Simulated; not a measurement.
# IrPd, LDA: a self-consistent calculation at fixed positions

Program: an electronic-structure code (development build), plane waves with its own PAW datasets. The cell is a known structure type with other elements put in, then strained and with its atoms displaced. It was generated, and needn't be a real material.

## Input

Lengths are in Å, energies in eV and positions fractional. Keys for the starting density, mixing and convergence are left out.

```yaml
crystal:
  lattice:
    - [2.875454, 0.101099, -0.036868]
    - [0.101099, 2.939882, -0.06649]
    - [-0.036868, -0.06649, 2.898793]
  atoms:
    - { symbol: Ir, position: [0.97691, 0.017409, 0.999433] }
    - { symbol: Pd, position: [0.494583, 0.496591, 0.472968] }
kpoints:
  mp_grid: { grid: [6, 6, 6], shift: [0.5, 0.5, 0.5] }
magnetization:
  spin_polarized: false
scf:
  occupations: { method: fermi_dirac, width: 0.0206 }
  lower_state_search: "off"
hamiltonian:
  pseudopotentials: { kind: paw }
  xc: lda
basis:
  ecutwfc: 420
```

## Result

- Free energy: -18506.1431 eV per cell, -9253.0715 eV per atom (its zero depends on the PAW datasets)
- Energy extrapolated to zero smearing: -18506.1415 eV per cell
- Valence electrons: 35
- k-points at the start of the run: 108
- Spin: not polarised

Electrons near each atom are the smooth valence density's integral over a sphere (radii in Å: Ir 1.40, Pd 1.40). The spheres may overlap, only waves up to 11 Å⁻¹ are summed, and the values aren't ionic charges.

| Atom | Electrons |
|---|---|
| Ir 1 | 16.57 |
| Pd 2 | 18.29 |

Long-wave Fourier components of the smooth valence density, as its integral over the cell times exp(-iG·r), in electrons:

| h k l | d, Å | Re | Im |
|---|---|---|---|
| 0 1 0 | 2.932 | -1.76 | -1.31 |
| 0 0 1 | 2.896 | -1.54 | -1.88 |
| 1 0 0 | 2.870 | -1.79 | 1.00 |
| 1 1 0 | 2.125 | 14.3 | 0.67 |
| 0 1 -1 | 2.108 | 14.0 | -1.88 |
| 1 0 -1 | 2.062 | 13.6 | -0.20 |
| 0 1 1 | 2.016 | 13.0 | 0.81 |
| 1 0 1 | 2.015 | 13.0 | 2.36 |
| 1 -1 0 | 1.984 | 12.7 | 1.50 |
| 1 1 -1 | 1.755 | -1.50 | 0.82 |
| 1 1 1 | 1.675 | -1.35 | -1.05 |
| 1 -1 1 | 1.647 | -1.50 | 0.01 |
| 1 -1 -1 | 1.626 | -1.50 | 1.68 |
| 0 2 0 | 1.466 | 6.63 | -0.41 |

This state isn't known to be the ground state.
